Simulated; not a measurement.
# Ba2F4, r2SCAN: a self-consistent calculation at fixed positions

Program: an electronic-structure code (development build), plane waves with its own PAW datasets. The cell is strained, with displaced atoms. It was generated, and needn't be a real material.

## Input

Lengths are in Å, energies in eV and positions fractional. Keys for the starting density, mixing and convergence are left out.

```yaml
crystal:
  lattice:
    - [-3.056173, 0.034769, 3.05739]
    - [3.062241, -0.026268, 3.063459]
    - [-0.061037, 5.979537, 0.008501]
  atoms:
    - { symbol: Ba, position: [0.961381, 0.99417, 0.987658] }
    - { symbol: Ba, position: [0.480218, 0.446136, 0.508053] }
    - { symbol: F, position: [0.019813, 0.527564, 0.249885] }
    - { symbol: F, position: [0.480617, 0.028976, 0.74752] }
    - { symbol: F, position: [0.981926, 0.552532, 0.768293] }
    - { symbol: F, position: [0.419113, 0.956043, 0.261207] }
kpoints:
  mp_grid: { grid: [4, 4, 3], shift: [0.5, 0.0, 0.0] }
magnetization:
  spin_polarized: false
scf:
  occupations: { method: gaussian, width: 0.2391 }
  lower_state_search: "off"
hamiltonian:
  pseudopotentials: { kind: paw }
  xc: r2scan
basis:
  ecutwfc: 500
```

## Result

- Free energy: -15180.5680 eV per cell, -2530.0947 eV per atom (its zero depends on the PAW datasets)
- Energy extrapolated to zero smearing: -15180.5680 eV per cell
- Valence electrons: 48
- k-points at the start of the run: 24
- Spin: not polarised

Electrons near each atom are the smooth valence density's integral over a sphere (radii in Å: Ba 1.40, F 0.96). The spheres may overlap, only waves up to 11 Å⁻¹ are summed, and the values aren't ionic charges.

| Atom | Electrons |
|---|---|
| Ba 1 | 7.43 |
| Ba 2 | 7.42 |
| F 3 | 6.74 |
| F 4 | 6.77 |
| F 5 | 6.77 |
| F 6 | 6.74 |

Long-wave Fourier components of the smooth valence density, as its integral over the cell times exp(-iG·r), in electrons:

| h k l | d, Å | Re | Im |
|---|---|---|---|
| 0 0 1 | 5.979 | 0.19 | 0.82 |
| 0 1 0 | 4.331 | 0.41 | 2.10 |
| 1 0 0 | 4.322 | 0.65 | -3.31 |
| 1 0 1 | 3.530 | 6.36 | 1.28 |
| 0 1 -1 | 3.528 | 5.74 | 1.19 |
| 0 1 1 | 3.487 | 9.39 | 2.25 |
| 1 0 -1 | 3.476 | 13.5 | 2.56 |
| 1 1 0 | 3.060 | -13.9 | 1.79 |
| 1 -1 0 | 3.059 | -14.6 | -5.70 |
| 0 0 2 | 2.989 | -15.3 | 2.06 |
| 1 -1 1 | 2.746 | 2.25 | 2.13 |
| 1 1 1 | 2.727 | -3.82 | -1.34 |
| 1 1 -1 | 2.721 | 3.69 | 1.14 |
| 1 -1 -1 | 2.701 | -2.45 | 0.12 |

This state isn't known to be the ground state.
